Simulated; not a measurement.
# TaSe2Pb, LC-ωPBE: a self-consistent calculation at fixed positions

Program: an electronic-structure code (development build), plane waves with its own PAW datasets. The cell matches entry 1537921 of the Crystallography Open Database, at 1.006 times its volume per atom.

## Input

Lengths are in Å, energies in eV and positions fractional. Keys for the starting density, mixing and convergence are left out.

```yaml
crystal:
  lattice:
    - [3.446907, 0.0, 0.0]
    - [-1.723453, 2.985111, 0.0]
    - [0.0, 0.0, 9.368773]
  atoms:
    - { symbol: Ta, position: [0.3333, 0.6667, 0.5] }
    - { symbol: Se, position: [0.0, 0.0, 0.31] }
    - { symbol: Se, position: [0.0, 0.0, 0.69] }
    - { symbol: Pb, position: [0.0, 0.0, 0.0] }
kpoints:
  mp_grid: { grid: [4, 4, 1], shift: [0, 0, 0] }
magnetization:
  spin_polarized: false
scf:
  occupations: { method: fermi_dirac, width: 0.0259 }
hamiltonian:
  pseudopotentials: { kind: paw }
  xc: lc_wpbe
basis:
  ecutwfc: 420
```

## Result

The hybrid ran on the mesh above. Its free energy and density were then corrected to a 6×6×2 mesh, by adding the change that a PBE run showed between the two meshes.

- Free energy: -32760.0927 eV per cell, -8190.0232 eV per atom (its zero depends on the PAW datasets)
- Valence electrons: 59
- k-points at the start of the run: 7
- Spin: not polarised

Electrons near each atom are the smooth valence density's integral over a sphere (radii in Å: Ta 1.40, Se 1.40, Pb 1.40). The spheres may overlap, only waves up to 11 Å⁻¹ are summed, and the values aren't ionic charges.

| Atom | Electrons |
|---|---|
| Ta 1 | 10.96 |
| Se 2 | 15.17 |
| Se 3 | 15.17 |
| Pb 4 | 11.91 |

Long-wave Fourier components of the smooth valence density, as its integral over the cell times exp(-iG·r), in electrons:

| h k l | d, Å | Re | Im |
|---|---|---|---|
| 0 0 1 | 9.369 | -10.3 | 0.00 |
| 0 0 2 | 4.684 | 0.23 | 0.00 |
| 0 0 3 | 3.123 | 21.4 | 0.00 |
| 0 1 0 | 2.985 | 25.8 | 5.52 |
| 1 0 0 | 2.985 | 25.8 | -5.52 |
| 1 -1 0 | 2.985 | 25.8 | 5.52 |
| 0 1 1 | 2.844 | 2.30 | -5.14 |
| 0 1 -1 | 2.844 | 2.30 | -5.14 |
| 1 0 1 | 2.844 | 2.30 | 5.14 |
| 1 0 -1 | 2.844 | 2.30 | 5.14 |
| 1 -1 1 | 2.844 | 2.30 | -5.14 |
| 1 -1 -1 | 2.844 | 2.30 | -5.14 |
| 0 1 2 | 2.517 | -10.4 | 4.32 |
| 0 1 -2 | 2.517 | -10.4 | 4.32 |

This state isn't known to be the ground state.
